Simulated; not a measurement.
# Sn2Lu2Au2, a composed functional: a self-consistent calculation at fixed positions

Program: an electronic-structure code (development build), plane waves with its own PAW datasets. The cell is a known structure type with other elements put in, at an estimated volume. It was generated, and needn't be a real material.

## Input

Lengths are in Å, energies in eV and positions fractional. Keys for the starting density, mixing and convergence are left out.

```yaml
crystal:
  lattice:
    - [4.582365, 0.0, 0.0]
    - [-2.291183, 3.968449, 0.0]
    - [0.0, 0.0, 7.446723]
  atoms:
    - { symbol: Sn, position: [0.3333, 0.6667, 0.2886] }
    - { symbol: Sn, position: [0.6666, 0.3333, 0.7886] }
    - { symbol: Lu, position: [0.0, 0.0, 0.9941] }
    - { symbol: Lu, position: [0.0, 0.0, 0.4941] }
    - { symbol: Au, position: [0.3333, 0.6667, 0.7] }
    - { symbol: Au, position: [0.6666, 0.3333, 0.2] }
kpoints:
  mp_grid: { grid: [5, 5, 3], shift: [0.0, 0.0, 0.5] }
magnetization:
  spin_polarized: false
scf:
  occupations: { method: fermi_dirac }
  lower_state_search: "off"
hamiltonian:
  pseudopotentials: { kind: paw }
  xc: { exchange: r2scan, correlation: pbe }
basis:
  ecutwfc: 500
```

## Result

- Free energy: -67887.2927 eV per cell, -11314.5488 eV per atom (its zero depends on the PAW datasets)
- Energy extrapolated to zero smearing: -67887.2793 eV per cell
- Valence electrons: 116
- k-points at the start of the run: 24
- Spin: not polarised

Electrons near each atom are the smooth valence density's integral over a sphere (radii in Å: Sn 1.40, Lu 1.40, Au 1.40). The spheres may overlap, only waves up to 11 Å⁻¹ are summed, and the values aren't ionic charges.

| Atom | Electrons |
|---|---|
| Sn 1 | 12.45 |
| Sn 2 | 12.45 |
| Lu 3 | 22.78 |
| Lu 4 | 22.78 |
| Au 5 | 18.00 |
| Au 6 | 18.00 |

Long-wave Fourier components of the smooth valence density, as the integral over the cell of the density times exp(-iG·r), in electrons:

| h k l | d, Å | Re | Im |
|---|---|---|---|
| 0 1 0 | 3.968 | 14.9 | 0.00 |
| 1 0 0 | 3.968 | 14.9 | -0.01 |
| 1 -1 0 | 3.968 | 14.9 | -0.01 |
| 0 0 2 | 3.723 | -1.20 | -4.35 |
| 0 1 1 | 3.502 | -6.31 | -11.0 |
| 0 1 -1 | 3.502 | 6.31 | -11.0 |
| 1 0 1 | 3.502 | 6.30 | 11.0 |
| 1 0 -1 | 3.502 | -6.31 | 11.0 |
| 1 -1 1 | 3.502 | -6.30 | -11.0 |
| 1 -1 -1 | 3.502 | 6.31 | -11.0 |
| 0 1 2 | 2.715 | 47.3 | 5.12 |
| 0 1 -2 | 2.715 | 47.3 | -5.12 |
| 1 0 2 | 2.715 | 47.3 | 5.13 |
| 1 0 -2 | 2.715 | 47.3 | -5.12 |

This state isn't known to be the ground state.
